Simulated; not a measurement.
# LaBr2Pd2, r2SCAN with spin-orbit coupling: a self-consistent calculation at fixed positions

Program: an electronic-structure code (development build), plane waves with its own PAW datasets. The cell is a known structure type with other elements put in, then strained and with its atoms displaced. It was generated, and needn't be a real material.

## Input

Lengths are in Å, energies in eV and positions fractional. Keys for the starting density, mixing and convergence are left out.

```yaml
crystal:
  lattice:
    - [-0.030941, 4.805409, -0.059304]
    - [4.846135, -0.030941, 0.065434]
    - [2.331222, 2.456455, -5.747495]
  atoms:
    - { symbol: La, position: [0.008888, 0.033905, 0.014281] }
    - { symbol: Br, position: [0.347679, 0.364856, 0.226533] }
    - { symbol: Br, position: [0.609447, 0.59748, 0.750406] }
    - { symbol: Pd, position: [0.776028, 0.235004, 0.497587], spin: 1, spin_axis: [0.34946, 0.36823, -0.86156] }
    - { symbol: Pd, position: [0.254204, 0.788527, 0.455722], spin: 1, spin_axis: [0.34946, 0.36823, -0.86156] }
kpoints:
  mp_grid: { grid: [4, 4, 3], shift: [0.5, 0.0, 0.0] }
magnetization:
  noncollinear: true
  spin_orbit: true
scf:
  occupations: { method: fermi_dirac }
hamiltonian:
  pseudopotentials: { kind: paw_fr }
  xc: r2scan
basis:
  ecutwfc: 500
```

## Result

- Free energy: -25787.8289 eV per cell, -5157.5658 eV per atom (its zero depends on the PAW datasets)
- Energy extrapolated to zero smearing: -25787.7663 eV per cell
- Valence electrons: 61
- k-points at the start of the run: 48
- Spin: spinor wavefunctions, with every site's spin moment under 0.01 μB

Electrons near each atom are the smooth valence density's integral over a sphere (radii in Å: La 1.40, Br 1.40, Pd 1.40). The spheres may overlap, only waves up to 11 Å⁻¹ are summed, and the values aren't ionic charges.

| Atom | Electrons |
|---|---|
| La 1 | 8.02 |
| Br 2 | 6.17 |
| Br 3 | 6.11 |
| Pd 4 | 17.13 |
| Pd 5 | 17.10 |

Long-wave Fourier components of the smooth valence density, as its integral over the cell times exp(-iG·r), in electrons:

| h k l | d, Å | Re | Im |
|---|---|---|---|
| 0 0 1 | 5.748 | -22.7 | -5.29 |
| 0 1 0 | 4.507 | 4.35 | -2.59 |
| 1 0 1 | 4.471 | -6.67 | -2.82 |
| 0 1 1 | 4.423 | -1.57 | -3.34 |
| 1 0 0 | 4.395 | 2.05 | -1.38 |
| 1 -1 0 | 3.433 | -13.2 | 1.41 |
| 1 1 1 | 3.390 | -14.6 | 1.12 |
| 0 1 -1 | 3.045 | 0.63 | 1.22 |
| 1 0 2 | 3.031 | 14.5 | 1.42 |
| 1 -1 1 | 2.995 | 26.6 | 3.15 |
| 0 1 2 | 2.967 | 4.73 | -1.13 |
| 1 0 -1 | 2.961 | 8.95 | -0.02 |
| 1 1 0 | 2.922 | 26.3 | -4.89 |
| 1 1 2 | 2.918 | 26.4 | 1.48 |

This state isn't known to be the ground state.
